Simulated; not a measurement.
# ZnCu2N2, a composed functional: a self-consistent calculation at fixed positions

Program: an electronic-structure code (development build), plane waves with its own PAW datasets. The cell is a known structure type with other elements put in, then strained and with its atoms displaced. It was generated, and needn't be a real material.

## Input

Lengths are in Å, energies in eV and positions fractional. Keys for the starting density, mixing and convergence are left out.

```yaml
crystal:
  lattice:
    - [-0.033034, 3.177498, 0.034212]
    - [3.115355, -0.033034, 0.051518]
    - [1.45017, 1.511808, -5.531412]
  atoms:
    - { symbol: Zn, position: [0.008641, 0.006117, 0.99728] }
    - { symbol: Cu, position: [0.29832, 0.340735, 0.333544] }
    - { symbol: Cu, position: [0.713075, 0.672387, 0.661694] }
    - { symbol: "N", position: [0.15706, 0.096375, 0.717167] }
    - { symbol: "N", position: [0.867928, 0.858116, 0.282842] }
kpoints:
  mp_grid: { grid: [4, 4, 2], shift: [0, 0, 0] }
magnetization:
  spin_polarized: false
scf:
  occupations: { method: cold, width: 0.0222 }
hamiltonian:
  pseudopotentials: { kind: paw }
  xc:
    exchange: pbe
    correlation: pbe
    exx: [{ coeff: 0.301, omega: 0.593 }, { coeff: 0.106 }]
basis:
  ecutwfc: 420
```

## Result

The hybrid ran on the mesh above. Its free energy and density were then corrected to a 6×6×3 mesh, by adding the change that a PBE run showed between the two meshes.

- Free energy: -17327.9041 eV per cell, -3465.5808 eV per atom (its zero depends on the PAW datasets)
- Valence electrons: 60
- k-points at the start of the run: 20
- Spin: not polarised

Electrons near each atom are the smooth valence density's integral over a sphere (radii in Å: Zn 1.40, Cu 1.40, N 1.02). The spheres may overlap, only waves up to 11 Å⁻¹ are summed, and the values aren't ionic charges.

| Atom | Electrons |
|---|---|
| Zn 1 | 13.51 |
| Cu 2 | 18.59 |
| Cu 3 | 18.63 |
| N 4 | 5.05 |
| N 5 | 5.01 |

Long-wave Fourier components of the smooth valence density, as its integral over the cell times exp(-iG·r), in electrons:

| h k l | d, Å | Re | Im |
|---|---|---|---|
| 0 0 1 | 5.571 | -9.18 | -0.08 |
| 1 0 0 | 3.073 | 5.02 | -0.53 |
| 1 0 1 | 3.037 | -7.35 | -0.24 |
| 0 1 0 | 3.025 | -1.30 | 1.01 |
| 0 1 1 | 2.973 | -2.15 | 0.70 |
| 0 0 2 | 2.785 | -11.1 | -0.12 |
| 1 0 -1 | 2.441 | 27.7 | -1.42 |
| 0 1 -1 | 2.426 | 29.0 | -2.52 |
| 1 0 2 | 2.388 | 27.8 | 0.08 |
| 0 1 2 | 2.348 | 27.9 | -1.03 |
| 1 -1 0 | 2.248 | 35.9 | -1.03 |
| 1 1 1 | 2.200 | 35.5 | -1.71 |
| 1 -1 1 | 2.091 | -0.07 | -0.09 |
| 1 -1 -1 | 2.079 | -11.9 | 0.28 |

This state isn't known to be the ground state.
